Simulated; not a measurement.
# Yb4Zr6Ga6, r2SCAN: a self-consistent calculation at fixed positions

Program: an electronic-structure code (development build), plane waves with its own PAW datasets. The cell is a known structure type with other elements put in, at an estimated volume. It was generated, and needn't be a real material.

## Input

Lengths are in Å, energies in eV and positions fractional. Keys for the starting density, mixing and convergence are left out.

```yaml
crystal:
  lattice:
    - [8.221175, 0.0, 0.0]
    - [-4.110587, 7.11975, 0.0]
    - [0.0, 0.0, 5.71782]
  atoms:
    - { symbol: Yb, position: [0.3333, 0.6667, 0.0] }
    - { symbol: Yb, position: [0.6666, 0.3333, 0.5] }
    - { symbol: Yb, position: [0.6667, 0.3333, 0.0] }
    - { symbol: Yb, position: [0.3334, 0.6667, 0.5] }
    - { symbol: Zr, position: [0.239, 0.0, 0.25] }
    - { symbol: Zr, position: [0.239, 0.239, 0.75] }
    - { symbol: Zr, position: [0.0, 0.239, 0.25] }
    - { symbol: Zr, position: [0.761, 0.0, 0.75] }
    - { symbol: Zr, position: [0.761, 0.761, 0.25] }
    - { symbol: Zr, position: [0.0, 0.761, 0.75] }
    - { symbol: Ga, position: [0.61, 0.0, 0.25] }
    - { symbol: Ga, position: [0.61, 0.61, 0.75] }
    - { symbol: Ga, position: [0.0, 0.61, 0.25] }
    - { symbol: Ga, position: [0.39, 0.0, 0.75] }
    - { symbol: Ga, position: [0.39, 0.39, 0.25] }
    - { symbol: Ga, position: [0.0, 0.39, 0.75] }
kpoints:
  mp_grid: { grid: [3, 3, 3], shift: [0.0, 0.0, 0.0] }
magnetization:
  spin_polarized: false
scf:
  occupations: { method: fermi_dirac }
  lower_state_search: standard
hamiltonian:
  pseudopotentials: { kind: paw }
  xc: r2scan
basis:
  ecutwfc: 500
```

## Result

- Free energy: -103141.1808 eV per cell, -6446.3238 eV per atom (its zero depends on the PAW datasets)
- Energy extrapolated to zero smearing: -103140.7233 eV per cell
- Valence electrons: 246
- k-points at the start of the run: 10
- Spin: not polarised

Electrons near each atom are the smooth valence density's integral over a sphere (radii in Å: Yb 1.40, Zr 1.40, Ga 1.40). The spheres may overlap, only waves up to 11 Å⁻¹ are summed, and the values aren't ionic charges.

| Atom | Electrons |
|---|---|
| Yb 1 | 22.24 |
| Yb 2 | 22.24 |
| Yb 3 | 22.24 |
| Yb 4 | 22.24 |
| Zr 5 | 9.87 |
| Zr 6 | 9.87 |
| Zr 7 | 9.87 |
| Zr 8 | 9.87 |
| Zr 9 | 9.87 |
| Zr 10 | 9.87 |
| Ga 11 | 12.31 |
| Ga 12 | 12.31 |
| Ga 13 | 12.31 |
| Ga 14 | 12.31 |
| Ga 15 | 12.31 |
| Ga 16 | 12.31 |

Long-wave Fourier components of the smooth valence density, as its integral over the cell times exp(-iG·r), in electrons:

| h k l | d, Å | Re | Im |
|---|---|---|---|
| 0 1 0 | 7.120 | -33.7 | 0.00 |
| 1 0 0 | 7.120 | -33.7 | 0.00 |
| 1 -1 0 | 7.120 | -33.7 | 0.00 |
| 1 0 1 | 4.458 | 0.02 | 0.00 |
| 1 0 -1 | 4.458 | 0.02 | 0.00 |
| 1 -1 1 | 4.458 | -0.02 | 0.00 |
| 1 -1 -1 | 4.458 | -0.02 | 0.00 |
| 1 1 0 | 4.111 | 34.5 | 0.00 |
| 1 -2 0 | 4.111 | 34.5 | 0.00 |
| 2 -1 0 | 4.111 | 34.5 | 0.00 |
| 0 2 0 | 3.560 | -22.5 | 0.00 |
| 2 0 0 | 3.560 | -22.5 | 0.00 |
| 2 -2 0 | 3.560 | -22.5 | 0.00 |
| 1 1 1 | 3.338 | 19.3 | 0.00 |

This state isn't known to be the ground state.
